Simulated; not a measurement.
# Fe5CoSn2, PBE: a self-consistent calculation at fixed positions

Program: an electronic-structure code (development build), plane waves with its own PAW datasets. The cell is a crystal's, with a point defect. It was generated, and needn't be a real material.

## Input

Lengths are in Å, energies in eV and positions fractional. Keys for the starting density, mixing and convergence are left out.

```yaml
crystal:
  lattice:
    - [2.652764, 4.830474, -0.171345]
    - [-2.665606, 4.837889, -0.183855]
    - [0.009995, -0.163849, 4.433322]
  atoms:
    - { symbol: Fe, position: [0.843544, 0.852513, 0.232208] }
    - { symbol: Fe, position: [0.172924, 0.696343, 0.766686] }
    - { symbol: Fe, position: [0.332878, 0.834681, 0.285579] }
    - { symbol: Co, position: [0.139027, 0.180141, 0.729873] }
    - { symbol: Fe, position: [0.826143, 0.308625, 0.208046] }
    - { symbol: Fe, position: [0.686402, 0.165103, 0.766959] }
    - { symbol: Sn, position: [0.345951, 0.362611, 0.24922] }
    - { symbol: Sn, position: [0.681247, 0.675062, 0.743566] }
kpoints:
  mp_grid: { grid: [4, 4, 4], shift: [0.5, 0.0, 0.0] }
magnetization:
  spin_polarized: false
scf:
  occupations: { method: fermi_dirac }
  lower_state_search: "off"
hamiltonian:
  pseudopotentials: { kind: paw }
  xc: pbe
basis:
  ecutwfc: 420
```

## Result

- Free energy: -39573.3583 eV per cell, -4946.6698 eV per atom (its zero depends on the PAW datasets)
- Energy extrapolated to zero smearing: -39573.0119 eV per cell
- Valence electrons: 125
- k-points at the start of the run: 32
- Spin: not polarised

Electrons near each atom are the smooth valence density's integral over a sphere (radii in Å: Fe 1.40, Co 1.39, Sn 1.40). The spheres may overlap, only waves up to 11 Å⁻¹ are summed, and the values aren't ionic charges.

| Atom | Electrons |
|---|---|
| Fe 1 | 15.76 |
| Fe 2 | 15.72 |
| Fe 3 | 15.74 |
| Co 4 | 16.64 |
| Fe 5 | 15.82 |
| Fe 6 | 15.82 |
| Sn 7 | 12.53 |
| Sn 8 | 12.50 |

Long-wave Fourier components of the smooth valence density, as its integral over the cell times exp(-iG·r), in electrons:

| h k l | d, Å | Re | Im |
|---|---|---|---|
| 1 1 0 | 4.824 | 13.3 | 0.37 |
| 0 1 0 | 4.662 | 7.12 | -0.84 |
| 1 0 0 | 4.653 | 7.06 | 1.76 |
| 0 0 1 | 4.424 | 2.68 | 1.71 |
| 1 1 -1 | 3.387 | 1.49 | 8.15 |
| 0 1 -1 | 3.275 | -7.21 | -3.37 |
| 1 0 -1 | 3.258 | -1.83 | 2.73 |
| 1 0 1 | 3.157 | 7.17 | 11.5 |
| 0 1 1 | 3.148 | 3.29 | -2.42 |
| 1 1 1 | 3.147 | 3.89 | 2.08 |
| 1 2 0 | 2.755 | -6.63 | -2.25 |
| 2 1 0 | 2.749 | -8.09 | -2.35 |
| 1 -1 0 | 2.659 | -5.62 | 5.04 |
| 2 2 0 | 2.412 | -31.8 | 6.37 |

This state isn't known to be the ground state.
